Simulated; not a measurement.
# PdLi2O2, ωPBEh: a self-consistent calculation at fixed positions

Program: an electronic-structure code (development build), plane waves with its own PAW datasets. The cell is strained, with displaced atoms. It was generated, and needn't be a real material.

## Input

Lengths are in Å, energies in eV and positions fractional. Keys for the starting density, mixing and convergence are left out.

```yaml
crystal:
  lattice:
    - [-0.033344, 2.957623, 0.029726]
    - [3.874572, -0.041919, -0.001759]
    - [1.922813, 1.411119, -4.724675]
  atoms:
    - { symbol: Pd, position: [0.006815, 0.971614, 0.986725], spin: 1.0 }
    - { symbol: Li, position: [0.300273, 0.273401, 0.461686] }
    - { symbol: Li, position: [0.744821, 0.726405, 0.543795] }
    - { symbol: O, position: [0.60246, 0.122225, 0.746216] }
    - { symbol: O, position: [0.37376, 0.877187, 0.315588] }
kpoints:
  mp_grid: { grid: [4, 3, 2], shift: [0, 0, 0] }
magnetization:
  spin_polarized: true
scf:
  occupations: { method: fermi_dirac }
hamiltonian:
  pseudopotentials: { kind: paw }
  xc: wpbeh
basis:
  ecutwfc: 420
```

## Result

The hybrid ran on the mesh above. Its free energy and density were then corrected to a 6×5×4 mesh, by adding the change that a PBE run showed between the two meshes.

- Free energy: -8518.6912 eV per cell, -1703.7382 eV per atom (its zero depends on the PAW datasets)
- Valence electrons: 36
- k-points at the start of the run: 14
- Spin: collinear, with every site's spin moment under 0.01 μB

Electrons near each atom are the smooth valence density's integral over a sphere (radii in Å: Pd 1.40, Li 1.40, O 0.95). The spheres may overlap, only waves up to 11 Å⁻¹ are summed, and the values aren't ionic charges.

| Atom | Electrons |
|---|---|
| Pd 1 | 17.86 |
| Li 2 | 3.63 |
| Li 3 | 3.91 |
| O 4 | 5.86 |
| O 5 | 5.71 |

Long-wave Fourier components of the smooth valence density, as the integral over the cell of the density times exp(-iG·r), in electrons:

| h k l | d, Å | Re | Im |
|---|---|---|---|
| 0 0 1 | 4.738 | 7.94 | 1.72 |
| 0 1 1 | 3.587 | 17.1 | 2.29 |
| 0 1 0 | 3.585 | 19.3 | 2.37 |
| 1 0 0 | 2.839 | 3.95 | -0.88 |
| 1 0 1 | 2.807 | 6.68 | 1.00 |
| 0 1 2 | 2.449 | 3.37 | 5.99 |
| 0 1 -1 | 2.447 | 4.45 | -0.34 |
| 1 -1 0 | 2.376 | 4.93 | -3.09 |
| 0 0 2 | 2.369 | 5.94 | 4.04 |
| 1 1 1 | 2.326 | 5.18 | 2.29 |
| 1 0 -1 | 2.180 | 15.2 | 0.24 |
| 1 -1 -1 | 2.138 | 5.94 | -1.77 |
| 1 0 2 | 2.137 | 15.4 | -1.11 |
| 1 -1 1 | 2.110 | 6.77 | -0.87 |

This state isn't known to be the ground state.
